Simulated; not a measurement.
# F4Cu4O4H4, LDA: a self-consistent calculation at fixed positions

Program: an electronic-structure code (development build), plane waves with its own PAW datasets. The cell is strained, with displaced atoms. It was generated, and needn't be a real material.

## Input

Lengths are in Å, energies in eV and positions fractional. Keys for the starting density, mixing and convergence are left out.

```yaml
crystal:
  lattice:
    - [5.305447, 0.008899, -0.037887]
    - [0.010704, 6.2825, 0.021792]
    - [-2.009473, 0.01266, 4.728101]
  atoms:
    - { symbol: F, position: [0.379936, 0.38161, 0.744919] }
    - { symbol: F, position: [0.126638, 0.88261, 0.255352] }
    - { symbol: F, position: [0.626937, 0.615724, 0.261073] }
    - { symbol: F, position: [0.868758, 0.104266, 0.740736] }
    - { symbol: Cu, position: [0.252127, 0.115381, 0.983159] }
    - { symbol: Cu, position: [0.244114, 0.625986, 0.01153] }
    - { symbol: Cu, position: [0.743036, 0.879664, 0.00575] }
    - { symbol: Cu, position: [0.764864, 0.368266, 0.992294] }
    - { symbol: O, position: [0.161599, 0.362283, 0.178039] }
    - { symbol: O, position: [0.342683, 0.870477, 0.829693] }
    - { symbol: O, position: [0.830531, 0.637339, 0.815032] }
    - { symbol: O, position: [0.653441, 0.139021, 0.171145] }
    - { symbol: H, position: [0.214769, 0.371797, 0.3808] }
    - { symbol: H, position: [0.293662, 0.86811, 0.60107] }
    - { symbol: H, position: [0.796529, 0.629483, 0.620095] }
    - { symbol: H, position: [0.713859, 0.130922, 0.384764] }
kpoints:
  mp_grid: { grid: [4, 3, 4], shift: [0.0, 0.5, 0.0] }
magnetization:
  spin_polarized: false
scf:
  occupations: { method: methfessel_paxton, width: 0.0802 }
  lower_state_search: "off"
hamiltonian:
  pseudopotentials: { kind: paw }
  xc: lda
basis:
  ecutwfc: 420
```

## Result

- Free energy: -31677.0468 eV per cell, -1979.8154 eV per atom (its zero depends on the PAW datasets)
- Energy extrapolated to zero smearing: -31677.0468 eV per cell
- Valence electrons: 132
- k-points at the start of the run: 26
- Spin: not polarised

Electrons near each atom are the smooth valence density's integral over a sphere (radii in Å: F 0.96, Cu 1.40, O 0.95, H 0.66). The spheres may overlap, only waves up to 11 Å⁻¹ are summed, and the values aren't ionic charges.

| Atom | Electrons |
|---|---|
| F 1 | 6.65 |
| F 2 | 6.66 |
| F 3 | 6.65 |
| F 4 | 6.67 |
| Cu 5 | 19.10 |
| Cu 6 | 18.91 |
| Cu 7 | 19.02 |
| Cu 8 | 19.04 |
| O 9 | 5.83 |
| O 10 | 5.75 |
| O 11 | 5.84 |
| O 12 | 5.80 |
| H 13 | 1.04 |
| H 14 | 0.75 |
| H 15 | 1.10 |
| H 16 | 0.92 |

Long-wave Fourier components of the smooth valence density, as its integral over the cell times exp(-iG·r), in electrons:

| h k l | d, Å | Re | Im |
|---|---|---|---|
| 0 1 0 | 6.282 | 2.14 | 0.09 |
| 1 0 0 | 4.868 | 0.32 | 0.33 |
| 0 0 1 | 4.713 | 72.9 | 0.80 |
| 1 0 -1 | 4.363 | 1.29 | -0.08 |
| 1 1 0 | 3.859 | 4.35 | -0.49 |
| 1 -1 0 | 3.837 | 2.27 | 0.40 |
| 0 1 1 | 3.783 | 6.00 | 1.26 |
| 0 1 -1 | 3.758 | -2.10 | -1.89 |
| 1 -1 -1 | 3.585 | -8.30 | -0.53 |
| 1 1 -1 | 3.581 | -4.39 | 0.39 |
| 0 2 0 | 3.141 | 1.68 | 0.24 |
| 1 0 1 | 2.864 | 0.11 | -0.62 |
| 1 2 0 | 2.646 | -24.6 | -0.91 |
| 1 -2 0 | 2.632 | 25.0 | -2.03 |

This state isn't known to be the ground state.
